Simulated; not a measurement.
# O6Se2Ag6N2, a composed functional: a self-consistent calculation at fixed positions

Program: an electronic-structure code (development build), plane waves with its own PAW datasets. The cell is a known structure type with other elements put in, at an estimated volume, with no exact symmetry. It was generated, and needn't be a real material.

## Input

Lengths are in Å, energies in eV and positions fractional. Keys for the starting density, mixing and convergence are left out.

```yaml
crystal:
  lattice:
    - [4.18656803, 2.4213923, 3.74703411]
    - [-4.19257016, 2.4203534, 3.75440316]
    - [-0.00390138, -4.84575875, 3.75330443]
  atoms:
    - { symbol: O, position: [0.182173, 0.150364, 0.837106] }
    - { symbol: O, position: [0.850582, 0.209037, 0.130849] }
    - { symbol: O, position: [0.141067, 0.843397, 0.193687] }
    - { symbol: O, position: [0.362642, 0.596122, 0.678097] }
    - { symbol: O, position: [0.634142, 0.688172, 0.347844] }
    - { symbol: O, position: [0.703744, 0.336171, 0.673688] }
    - { symbol: Se, position: [0.018637, 0.99867, 0.024167] }
    - { symbol: Se, position: [0.502079, 0.498393, 0.501835] }
    - { symbol: Ag, position: [0.978861, 0.836451, 0.545591] }
    - { symbol: Ag, position: [0.493656, 0.967877, 0.840466] }
    - { symbol: Ag, position: [0.81061, 0.547034, 0.96538] }
    - { symbol: Ag, position: [0.01703, 0.339112, 0.50412] }
    - { symbol: Ag, position: [0.340757, 0.498438, 0.037643] }
    - { symbol: Ag, position: [0.474595, 0.02275, 0.310528] }
    - { symbol: "N", position: [0.858437, 0.857593, 0.833514] }
    - { symbol: "N", position: [0.346577, 0.344264, 0.330425] }
kpoints:
  mp_grid: { grid: [3, 3, 3], shift: [0.5, 0.0, 0.0] }
magnetization:
  spin_polarized: false
scf:
  occupations: { method: fermi_dirac }
  lower_state_search: "off"
hamiltonian:
  pseudopotentials: { kind: paw }
  xc: { exchange: r2scan, correlation: pbe }
total_charge: -2
basis:
  ecutwfc: 500
```

## Result

- Free energy: -60716.0238 eV per cell, -3794.7515 eV per atom (its zero depends on the PAW datasets)
- Energy extrapolated to zero smearing: -60715.9730 eV per cell
- Valence electrons: 194
- k-points at the start of the run: 14
- Spin: not polarised

Electrons near each atom are the smooth valence density's integral over a sphere (radii in Å: O 0.95, Se 1.40, Ag 1.40, N 1.02). The spheres may overlap, only waves up to 11 Å⁻¹ are summed, and the values aren't ionic charges.

| Atom | Electrons |
|---|---|
| O 1 | 5.78 |
| O 2 | 5.75 |
| O 3 | 5.97 |
| O 4 | 6.17 |
| O 5 | 5.83 |
| O 6 | 5.69 |
| Se 7 | 17.67 |
| Se 8 | 18.17 |
| Ag 9 | 18.39 |
| Ag 10 | 18.11 |
| Ag 11 | 18.22 |
| Ag 12 | 18.15 |
| Ag 13 | 18.27 |
| Ag 14 | 18.18 |
| N 15 | 5.10 |
| N 16 | 5.09 |

Long-wave Fourier components of the smooth valence density, as its integral over the cell times exp(-iG·r), in electrons:

| h k l | d, Å | Re | Im |
|---|---|---|---|
| 0 0 1 | 6.107 | 3.01 | 2.36 |
| 0 1 0 | 6.103 | -1.55 | 3.81 |
| 1 0 0 | 6.096 | -2.49 | -2.63 |
| 0 1 1 | 4.452 | 3.45 | 2.31 |
| 1 1 0 | 4.448 | 2.97 | -4.87 |
| 1 0 1 | 4.445 | -7.86 | 5.99 |
| 1 0 -1 | 4.194 | 9.79 | -6.79 |
| 0 1 -1 | 4.194 | 14.6 | 6.86 |
| 1 -1 0 | 4.190 | 15.8 | -3.53 |
| 1 1 1 | 3.752 | 3.75 | -5.64 |
| 1 1 -1 | 3.457 | -2.78 | -2.36 |
| 1 -1 -1 | 3.457 | -1.96 | -4.43 |
| 1 -1 1 | 3.453 | 1.88 | -2.75 |
| 0 0 2 | 3.053 | 36.7 | 8.53 |

This state isn't known to be the ground state.
